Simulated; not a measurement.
# N2La4Br3, PBE: a self-consistent calculation at fixed positions

Program: an electronic-structure code (development build), plane waves with its own PAW datasets. The cell is a known structure type with other elements put in, at an estimated volume. It was generated, and needn't be a real material.

## Input

Lengths are in Å, energies in eV and positions fractional. Keys for the starting density, mixing and convergence are left out.

```yaml
crystal:
  lattice:
    - [0.0, 4.168544, 0.0]
    - [7.015742, -2.084272, 0.0]
    - [0.171471, 2.084272, -8.305929]
  atoms:
    - { symbol: "N", position: [0.2874, 0.9347, 0.3599] }
    - { symbol: "N", position: [0.7126, 0.0653, 0.6401] }
    - { symbol: La, position: [0.2943, 0.73032, 0.14172] }
    - { symbol: La, position: [0.7057, 0.26968, 0.85828] }
    - { symbol: Br, position: [0.389, 0.5587, 0.7807] }
    - { symbol: Br, position: [0.611, 0.4413, 0.2193] }
    - { symbol: Br, position: [0.0, 0.0, 0.0] }
    - { symbol: La, position: [0.10692, 0.86064, 0.6468] }
    - { symbol: La, position: [0.89308, 0.13936, 0.3532] }
kpoints:
  mp_grid: { grid: [5, 3, 2], shift: [0.5, 0.5, 0.5] }
magnetization:
  spin_polarized: false
scf:
  occupations: { method: fermi_dirac }
  lower_state_search: "off"
hamiltonian:
  pseudopotentials: { kind: paw }
  xc: pbe
basis:
  ecutwfc: 420
```

## Result

- Free energy: -34130.9406 eV per cell, -3792.3267 eV per atom (its zero depends on the PAW datasets)
- Energy extrapolated to zero smearing: -34130.8306 eV per cell
- Valence electrons: 75
- k-points at the start of the run: 15
- Spin: not polarised

Electrons near each atom are the smooth valence density's integral over a sphere (radii in Å: N 1.02, La 1.40, Br 1.40). The spheres may overlap, only waves up to 11 Å⁻¹ are summed, and the values aren't ionic charges.

| Atom | Electrons |
|---|---|
| N 1 | 4.77 |
| N 2 | 4.77 |
| La 3 | 8.35 |
| La 4 | 8.35 |
| Br 5 | 6.19 |
| Br 6 | 6.19 |
| Br 7 | 6.23 |
| La 8 | 8.27 |
| La 9 | 8.27 |

Long-wave Fourier components of the smooth valence density, as its integral over the cell times exp(-iG·r), in electrons:

| h k l | d, Å | Re | Im |
|---|---|---|---|
| 0 0 1 | 8.306 | 2.85 | 0.00 |
| 0 1 0 | 7.014 | 12.9 | 0.00 |
| 0 1 1 | 5.414 | -7.61 | 0.00 |
| 0 1 -1 | 5.305 | -10.8 | 0.00 |
| 0 0 2 | 4.153 | -11.4 | 0.00 |
| 1 0 1 | 3.890 | -7.34 | 0.00 |
| 1 -1 0 | 3.890 | -7.34 | 0.00 |
| 1 0 0 | 3.880 | 1.69 | 0.00 |
| 1 -1 1 | 3.880 | 1.69 | 0.00 |
| 0 1 2 | 3.606 | 21.3 | 0.00 |
| 0 1 -2 | 3.542 | -6.40 | 0.00 |
| 0 2 0 | 3.507 | 2.82 | 0.00 |
| 0 2 1 | 3.255 | -4.13 | 0.00 |
| 1 0 2 | 3.249 | 1.49 | 0.00 |

This state isn't known to be the ground state.
